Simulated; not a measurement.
# P4Fe2, r2SCAN0: a self-consistent calculation at fixed positions

Program: an electronic-structure code (development build), plane waves with its own PAW datasets. The cell is a known structure type with other elements put in, at an estimated volume. It was generated, and needn't be a real material.

## Input

Lengths are in Å, energies in eV and positions fractional. Keys for the starting density, mixing and convergence are left out.

```yaml
crystal:
  lattice:
    - [0.0, 3.043554, 0.0]
    - [4.119431, -1.521777, 0.0]
    - [-0.616445, 1.521777, -6.199069]
  atoms:
    - { symbol: P, position: [0.6017, 0.8029, 0.5995] }
    - { symbol: P, position: [0.3983, 0.1971, 0.4005] }
    - { symbol: P, position: [0.1437, 0.2586, 0.9712] }
    - { symbol: P, position: [0.8563, 0.7414, 0.0288] }
    - { symbol: Fe, position: [0.8426, 0.3894, 0.7042] }
    - { symbol: Fe, position: [0.1574, 0.6106, 0.2958] }
kpoints:
  mp_grid: { grid: [4, 3, 2], shift: [0, 0, 0] }
magnetization:
  spin_polarized: false
scf:
  occupations: { method: fermi_dirac }
hamiltonian:
  pseudopotentials: { kind: paw }
  xc: r2scan0
basis:
  ecutwfc: 500
```

## Result

The hybrid ran on the mesh above. Its free energy and density were then corrected to a 6×5×3 mesh, by adding the change that an r2SCAN run showed between the two meshes.

- Free energy: -11999.7035 eV per cell, -1999.9506 eV per atom (its zero depends on the PAW datasets)
- Valence electrons: 52
- k-points at the start of the run: 14
- Spin: not polarised

Electrons near each atom are the smooth valence density's integral over a sphere (radii in Å: P 1.39, Fe 1.40). The spheres may overlap, only waves up to 11 Å⁻¹ are summed, and the values aren't ionic charges.

| Atom | Electrons |
|---|---|
| P 1 | 4.66 |
| P 2 | 4.66 |
| P 3 | 4.91 |
| P 4 | 4.91 |
| Fe 5 | 16.31 |
| Fe 6 | 16.31 |

Long-wave Fourier components of the smooth valence density, as the integral over the cell of the density times exp(-iG·r), in electrons:

| h k l | d, Å | Re | Im |
|---|---|---|---|
| 0 0 1 | 6.199 | -6.97 | 0.00 |
| 0 1 0 | 4.099 | -18.9 | 0.00 |
| 0 1 -1 | 3.586 | -9.76 | 0.00 |
| 0 1 1 | 3.273 | 17.3 | 0.00 |
| 0 0 2 | 3.099 | -15.2 | 0.00 |
| 1 0 0 | 2.802 | 11.6 | 0.00 |
| 1 -1 1 | 2.802 | 11.6 | 0.00 |
| 1 0 1 | 2.760 | -17.9 | 0.00 |
| 1 -1 0 | 2.760 | -18.0 | 0.00 |
| 0 1 -2 | 2.599 | 18.0 | 0.00 |
| 1 0 -1 | 2.387 | 15.3 | 0.00 |
| 1 -1 2 | 2.387 | 15.2 | 0.00 |
| 0 1 2 | 2.362 | 8.06 | 0.00 |
| 1 0 2 | 2.311 | 1.62 | 0.00 |

This state isn't known to be the ground state. Spin polarisation was switched off, and a magnetic state may lie much lower.
